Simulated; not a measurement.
# ScZr7O16, r2SCAN: a self-consistent calculation at fixed positions

Program: an electronic-structure code (development build), plane waves with its own PAW datasets. The cell is a crystal's, with a point defect. It was generated, and needn't be a real material.

## Input

Lengths are in Å, energies in eV and positions fractional. Keys for the starting density, mixing and convergence are left out.

```yaml
crystal:
  lattice:
    - [0.0, 5.04764172, 5.04764172]
    - [5.04764172, 0.0, 5.04764172]
    - [5.04764172, 5.04764172, 0.0]
  atoms:
    - { symbol: Sc, position: [0.0, 0.0, 0.0] }
    - { symbol: Zr, position: [0.0, 0.0, 0.5] }
    - { symbol: Zr, position: [0.0, 0.5, 0.0] }
    - { symbol: Zr, position: [0.0, 0.5, 0.5] }
    - { symbol: Zr, position: [0.5, 0.0, 0.0] }
    - { symbol: Zr, position: [0.5, 0.0, 0.5] }
    - { symbol: Zr, position: [0.5, 0.5, 0.0] }
    - { symbol: Zr, position: [0.5, 0.5, 0.5] }
    - { symbol: O, position: [0.125, 0.125, 0.125], spin: 0.125 }
    - { symbol: O, position: [0.125, 0.125, 0.625], spin: 0.125 }
    - { symbol: O, position: [0.125, 0.625, 0.125], spin: 0.125 }
    - { symbol: O, position: [0.125, 0.625, 0.625] }
    - { symbol: O, position: [0.625, 0.125, 0.125], spin: 0.125 }
    - { symbol: O, position: [0.625, 0.125, 0.625] }
    - { symbol: O, position: [0.625, 0.625, 0.125] }
    - { symbol: O, position: [0.625, 0.625, 0.625] }
    - { symbol: O, position: [0.375, 0.375, 0.375] }
    - { symbol: O, position: [0.375, 0.375, 0.875] }
    - { symbol: O, position: [0.375, 0.875, 0.375] }
    - { symbol: O, position: [0.375, 0.875, 0.875], spin: 0.125 }
    - { symbol: O, position: [0.875, 0.375, 0.375] }
    - { symbol: O, position: [0.875, 0.375, 0.875], spin: 0.125 }
    - { symbol: O, position: [0.875, 0.875, 0.375], spin: 0.125 }
    - { symbol: O, position: [0.875, 0.875, 0.875], spin: 0.125 }
kpoints:
  mp_grid: { grid: [3, 3, 3], shift: [0.0, 0.0, 0.0] }
magnetization:
  spin_polarized: true
scf:
  occupations: { method: gaussian, width: 0.0724 }
hamiltonian:
  pseudopotentials: { kind: paw }
  xc: r2scan
basis:
  ecutwfc: 500
```

## Result

- Free energy: -40647.2848 eV per cell, -1693.6369 eV per atom (its zero depends on the PAW datasets)
- Energy extrapolated to zero smearing: -40647.2811 eV per cell
- Valence electrons: 191
- k-points at the start of the run: 4
- Spin: collinear, with every site's spin moment under 0.01 μB

Electrons near each atom are the smooth valence density's integral over a sphere (radii in Å: Sc 1.40, Zr 1.40, O 0.95). The spheres may overlap, only waves up to 11 Å⁻¹ are summed, and the values aren't ionic charges.

| Atom | Electrons |
|---|---|
| Sc 1 | 9.88 |
| Zr 2 | 10.19 |
| Zr 3 | 10.19 |
| Zr 4 | 10.19 |
| Zr 5 | 10.19 |
| Zr 6 | 10.19 |
| Zr 7 | 10.19 |
| Zr 8 | 10.20 |
| O 9 | 5.82 |
| O 10 | 5.82 |
| O 11 | 5.82 |
| O 12 | 5.85 |
| O 13 | 5.82 |
| O 14 | 5.85 |
| O 15 | 5.85 |
| O 16 | 5.85 |
| O 17 | 5.85 |
| O 18 | 5.85 |
| O 19 | 5.85 |
| O 20 | 5.82 |
| O 21 | 5.85 |
| O 22 | 5.82 |
| O 23 | 5.82 |
| O 24 | 5.82 |

Long-wave Fourier components of the smooth valence density, as its integral over the cell times exp(-iG·r), in electrons:

| h k l | d, Å | Re | Im |
|---|---|---|---|
| 0 0 1 | 5.829 | -0.32 | 0.00 |
| 0 1 0 | 5.829 | -0.32 | 0.00 |
| 1 0 0 | 5.829 | -0.32 | 0.00 |
| 1 1 1 | 5.829 | -0.32 | 0.00 |
| 0 1 1 | 5.048 | -0.21 | 0.00 |
| 1 0 1 | 5.048 | -0.21 | 0.00 |
| 1 1 0 | 5.048 | -0.21 | 0.00 |
| 1 2 1 | 3.569 | 0.22 | 0.00 |
| 2 1 1 | 3.569 | 0.22 | 0.00 |
| 0 1 -1 | 3.569 | 0.22 | 0.00 |
| 1 0 -1 | 3.569 | 0.22 | 0.00 |
| 1 1 2 | 3.569 | 0.22 | 0.00 |
| 1 -1 0 | 3.569 | 0.22 | 0.00 |
| 0 1 2 | 3.044 | 0.41 | 0.00 |

This state isn't known to be the ground state.
